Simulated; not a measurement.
# O20In10Ag10, PBE: a self-consistent calculation at fixed positions

Program: an electronic-structure code (development build), plane waves with its own PAW datasets. The cell is a slab in vacuum. It was generated, and needn't be a real material.

## Input

Lengths are in Å, energies in eV and positions fractional. Keys for the starting density, mixing and convergence are left out.

```yaml
crystal:
  lattice:
    - [12.703545, 0.0, 0.0]
    - [1.4e-05, -3.352221, 0.0]
    - [0.0, 0.0, 30.84214506]
  atoms:
    - { symbol: O, position: [0.917003, 0.394274, 0.2793044] }
    - { symbol: O, position: [0.898028, 0.992079, 0.37064659] }
    - { symbol: O, position: [0.918455, 0.379107, 0.47308633] }
    - { symbol: O, position: [0.911466, 0.945205, 0.55710726] }
    - { symbol: O, position: [0.909312, 0.416649, 0.65478526] }
    - { symbol: O, position: [0.424737, 0.951584, 0.31038459] }
    - { symbol: O, position: [0.411325, 0.368371, 0.39773596] }
    - { symbol: O, position: [0.423057, 0.912212, 0.49789441] }
    - { symbol: O, position: [0.432485, 0.385326, 0.59929746] }
    - { symbol: O, position: [0.404856, 0.869478, 0.68566339] }
    - { symbol: O, position: [0.587749, 0.457328, 0.28055853] }
    - { symbol: O, position: [0.602462, 0.909915, 0.37626931] }
    - { symbol: O, position: [0.600413, 0.406006, 0.47488956] }
    - { symbol: O, position: [0.573166, 0.894492, 0.55942298] }
    - { symbol: O, position: [0.590259, 0.417969, 0.66097685] }
    - { symbol: O, position: [0.07669, 0.871192, 0.31454746] }
    - { symbol: O, position: [0.092858, 0.433209, 0.41015574] }
    - { symbol: O, position: [0.061501, 0.937148, 0.49639135] }
    - { symbol: O, position: [0.063068, 0.435385, 0.59823295] }
    - { symbol: O, position: [0.092081, 0.89703, 0.69060817] }
    - { symbol: In, position: [0.00466, 0.388868, 0.3365288] }
    - { symbol: In, position: [0.99481, 0.984784, 0.43781911] }
    - { symbol: In, position: [0.9989, 0.426638, 0.53453949] }
    - { symbol: In, position: [0.008451, 0.946049, 0.62275989] }
    - { symbol: In, position: [0.998675, 0.383691, 0.72440309] }
    - { symbol: In, position: [0.511613, 0.449152, 0.33751204] }
    - { symbol: In, position: [0.501002, 0.888574, 0.44106096] }
    - { symbol: In, position: [0.481454, 0.450102, 0.52775269] }
    - { symbol: In, position: [0.497004, 0.929042, 0.62350446] }
    - { symbol: In, position: [0.504897, 0.383386, 0.72011942] }
    - { symbol: Ag, position: [0.758233, 0.406846, 0.27559691] }
    - { symbol: Ag, position: [0.746866, 0.913557, 0.37346014] }
    - { symbol: Ag, position: [0.759554, 0.428032, 0.46396917] }
    - { symbol: Ag, position: [0.763871, 0.921363, 0.56092749] }
    - { symbol: Ag, position: [0.759402, 0.390473, 0.65673931] }
    - { symbol: Ag, position: [0.249748, 0.928485, 0.30773357] }
    - { symbol: Ag, position: [0.250581, 0.377538, 0.39475768] }
    - { symbol: Ag, position: [0.249823, 0.898208, 0.49285006] }
    - { symbol: Ag, position: [0.266614, 0.414792, 0.59419162] }
    - { symbol: Ag, position: [0.239569, 0.877286, 0.68907656] }
kpoints:
  mp_grid: { grid: [2, 5, 1], shift: [0.5, 0.5, 0.0] }
magnetization:
  spin_polarized: false
scf:
  occupations: { method: fermi_dirac }
  lower_state_search: "off"
hamiltonian:
  pseudopotentials: { kind: paw }
  xc: pbe
efield:
  axis: 3
  dipole_correction: true
basis:
  ecutwfc: 420
```

## Result

- Free energy: -143207.0603 eV per cell, -3580.1765 eV per atom (its zero depends on the PAW datasets)
- Energy extrapolated to zero smearing: -143206.7648 eV per cell
- Valence electrons: 440
- k-points at the start of the run: 5
- Spin: not polarised

Electrons near each atom are the smooth valence density's integral over a sphere (radii in Å: O 0.95, In 1.40, Ag 1.40). The spheres may overlap, only waves up to 11 Å⁻¹ are summed, and the values aren't ionic charges.

| Atom | Electrons |
|---|---|
| O 1 | 5.46 |
| O 2 | 5.61 |
| O 3 | 5.72 |
| O 4 | 5.76 |
| O 5 | 5.64 |
| O 6 | 5.51 |
| O 7 | 5.56 |
| O 8 | 5.77 |
| O 9 | 5.76 |
| O 10 | 5.57 |
| O 11 | 5.44 |
| O 12 | 5.67 |
| O 13 | 5.60 |
| O 14 | 5.60 |
| O 15 | 5.60 |
| O 16 | 5.63 |
| O 17 | 5.59 |
| O 18 | 5.67 |
| O 19 | 5.77 |
| O 20 | 5.67 |
| In 21 | 11.72 |
| In 22 | 11.75 |
| In 23 | 11.74 |
| In 24 | 11.79 |
| In 25 | 11.30 |
| In 26 | 11.60 |
| In 27 | 11.44 |
| In 28 | 11.76 |
| In 29 | 11.80 |
| In 30 | 11.36 |
| Ag 31 | 17.92 |
| Ag 32 | 18.49 |
| Ag 33 | 18.11 |
| Ag 34 | 18.15 |
| Ag 35 | 18.20 |
| Ag 36 | 17.84 |
| Ag 37 | 18.09 |
| Ag 38 | 17.85 |
| Ag 39 | 17.89 |
| Ag 40 | 18.31 |

Long-wave Fourier components of the smooth valence density, as its integral over the cell times exp(-iG·r), in electrons:

| h k l | d, Å | Re | Im |
|---|---|---|---|
| 0 0 1 | 30.842 | -292 | -6.82 |
| 0 0 2 | 15.421 | 21.6 | 2.34 |
| 1 0 0 | 12.704 | 4.21 | 2.89 |
| 1 0 1 | 11.746 | 14.8 | -0.20 |
| 1 0 -1 | 11.746 | -18.9 | -1.71 |
| 0 0 3 | 10.281 | 93.3 | 6.15 |
| 1 0 2 | 9.805 | -3.76 | 1.92 |
| 1 0 -2 | 9.805 | 2.69 | 2.63 |
| 1 0 3 | 7.992 | -16.6 | -9.16 |
| 1 0 -3 | 7.992 | 15.2 | -8.79 |
| 0 0 4 | 7.710 | -19.9 | -4.12 |
| 1 0 4 | 6.591 | 7.57 | 5.55 |
| 1 0 -4 | 6.591 | -2.12 | 5.51 |
| 2 0 0 | 6.352 | -4.09 | 9.89 |

This state isn't known to be the ground state.
